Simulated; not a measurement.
# Cl2Ag5S4PSe, PBE: a self-consistent calculation at fixed positions

Program: an electronic-structure code (development build), plane waves with its own PAW datasets. The cell is a crystal's, with a point defect. It was generated, and needn't be a real material.

## Input

Lengths are in Å, energies in eV and positions fractional. Keys for the starting density, mixing and convergence are left out.

```yaml
crystal:
  lattice:
    - [-7.660941, -0.194433, 0.138882]
    - [-0.117307, -0.102303, 6.227874]
    - [0.087558, 5.541468, 3.022857]
  atoms:
    - { symbol: Cl, position: [0.501257, 0.291222, 0.65191] }
    - { symbol: Cl, position: [0.499571, 0.93199, 0.361525] }
    - { symbol: Ag, position: [0.768345, 0.689598, 0.379024] }
    - { symbol: Ag, position: [0.226133, 0.064672, 0.634457] }
    - { symbol: Ag, position: [0.227486, 0.662134, 0.390431] }
    - { symbol: Ag, position: [0.775661, 0.054804, 0.631967] }
    - { symbol: S, position: [0.994881, 0.094484, 0.305614] }
    - { symbol: S, position: [0.004989, 0.420201, 0.699272] }
    - { symbol: Ag, position: [0.493114, 0.408582, 0.991485] }
    - { symbol: S, position: [0.768748, 0.667605, 0.988703] }
    - { symbol: S, position: [0.23441, 0.64899, 0.988867] }
    - { symbol: P, position: [0.999393, 0.471933, 0.993883] }
    - { symbol: Se, position: [0.037421, 0.987846, 0.004287] }
kpoints:
  mp_grid: { grid: [3, 3, 3], shift: [0.5, 0.0, 0.5] }
magnetization:
  spin_polarized: false
scf:
  occupations: { method: fermi_dirac }
  lower_state_search: "off"
hamiltonian:
  pseudopotentials: { kind: paw }
  xc: pbe
basis:
  ecutwfc: 420
```

## Result

- Free energy: -49944.0495 eV per cell, -3841.8500 eV per atom (its zero depends on the PAW datasets)
- Energy extrapolated to zero smearing: -49943.9931 eV per cell
- Valence electrons: 154
- k-points at the start of the run: 14
- Spin: not polarised

Electrons near each atom are the smooth valence density's integral over a sphere (radii in Å: Cl 1.28, Ag 1.40, S 1.32, P 1.39, Se 1.40). The spheres may overlap, only waves up to 11 Å⁻¹ are summed, and the values aren't ionic charges.

| Atom | Electrons |
|---|---|
| Cl 1 | 6.23 |
| Cl 2 | 6.21 |
| Ag 3 | 18.01 |
| Ag 4 | 18.02 |
| Ag 5 | 17.99 |
| Ag 6 | 18.02 |
| S 7 | 5.38 |
| S 8 | 5.56 |
| Ag 9 | 17.96 |
| S 10 | 5.48 |
| S 11 | 5.51 |
| P 12 | 5.24 |
| Se 13 | 15.17 |

Long-wave Fourier components of the smooth valence density, as its integral over the cell times exp(-iG·r), in electrons:

| h k l | d, Å | Re | Im |
|---|---|---|---|
| 1 0 0 | 7.649 | 10.0 | -4.15 |
| 0 0 1 | 5.585 | -13.7 | 4.32 |
| 0 1 0 | 5.510 | 11.0 | 8.65 |
| 0 1 1 | 5.365 | 14.0 | 6.82 |
| 1 0 -1 | 4.623 | -2.59 | -3.04 |
| 1 1 0 | 4.596 | 19.1 | 10.9 |
| 1 1 1 | 4.406 | 21.4 | 6.87 |
| 1 0 1 | 4.406 | -0.33 | -3.49 |
| 1 -1 -1 | 4.379 | 18.8 | -14.8 |
| 1 -1 0 | 4.355 | 23.9 | -9.24 |
| 2 0 0 | 3.825 | -18.7 | -4.63 |
| 0 1 -1 | 3.240 | -41.3 | -27.7 |
| 2 0 -1 | 3.233 | 49.2 | -1.97 |
| 2 1 0 | 3.229 | -8.44 | -34.8 |

This state isn't known to be the ground state.
